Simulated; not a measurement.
# TaBeH3, r2SCAN with spin-orbit coupling: a self-consistent calculation at fixed positions

Program: an electronic-structure code (development build), plane waves with its own PAW datasets. The cell is a known structure type with other elements put in, at an estimated volume. It was generated, and needn't be a real material.

## Input

Lengths are in Å, energies in eV and positions fractional. Keys for the starting density, mixing and convergence are left out.

```yaml
crystal:
  lattice:
    - [3.127066, 0.0, 0.0]
    - [0.0, 3.127066, 0.0]
    - [0.0, 0.0, 3.127066]
  atoms:
    - { symbol: Ta, position: [0.5, 0.5, 0.5] }
    - { symbol: Be, position: [0.0, 0.0, 0.0] }
    - { symbol: H, position: [0.0, 0.0, 0.5] }
    - { symbol: H, position: [0.5, 0.0, 0.0] }
    - { symbol: H, position: [0.0, 0.5, 0.0] }
kpoints:
  mp_grid: { grid: [6, 6, 6], shift: [0.5, 0.5, 0.5] }
magnetization:
  noncollinear: true
  spin_orbit: true
scf:
  occupations: { method: gaussian, width: 0.0444 }
hamiltonian:
  pseudopotentials: { kind: paw_fr }
  xc: r2scan
basis:
  ecutwfc: 500
```

## Result

- Free energy: -10059.4856 eV per cell, -2011.8971 eV per atom (its zero depends on the PAW datasets)
- Energy extrapolated to zero smearing: -10059.4840 eV per cell
- Valence electrons: 18
- k-points at the start of the run: 10
- Spin: spinor wavefunctions, with every site's spin moment under 0.01 μB

Electrons near each atom are the smooth valence density's integral over a sphere (radii in Å: Ta 1.40, Be 1.31, H 0.66). The spheres may overlap, only waves up to 11 Å⁻¹ are summed, and the values aren't ionic charges.

| Atom | Electrons |
|---|---|
| Ta 1 | 11.42 |
| Be 2 | 3.00 |
| H 3 | 0.72 |
| H 4 | 0.72 |
| H 5 | 0.72 |

Long-wave Fourier components of the smooth valence density, as its integral over the cell times exp(-iG·r), in electrons:

| h k l | d, Å | Re | Im |
|---|---|---|---|
| 0 0 1 | 3.127 | -5.58 | 0.00 |
| 0 1 0 | 3.127 | -5.58 | 0.00 |
| 1 0 0 | 3.127 | -5.58 | 0.00 |
| 0 1 1 | 2.211 | 3.89 | 0.00 |
| 0 1 -1 | 2.211 | 3.89 | 0.00 |
| 1 0 1 | 2.211 | 3.89 | 0.00 |
| 1 0 -1 | 2.211 | 3.89 | 0.00 |
| 1 1 0 | 2.211 | 3.89 | 0.00 |
| 1 -1 0 | 2.211 | 3.89 | 0.00 |
| 1 1 1 | 1.805 | -3.80 | 0.00 |
| 1 1 -1 | 1.805 | -3.80 | 0.00 |
| 1 -1 1 | 1.805 | -3.80 | 0.00 |
| 1 -1 -1 | 1.805 | -3.80 | 0.00 |
| 0 0 2 | 1.563 | 2.60 | 0.00 |

This state isn't known to be the ground state.
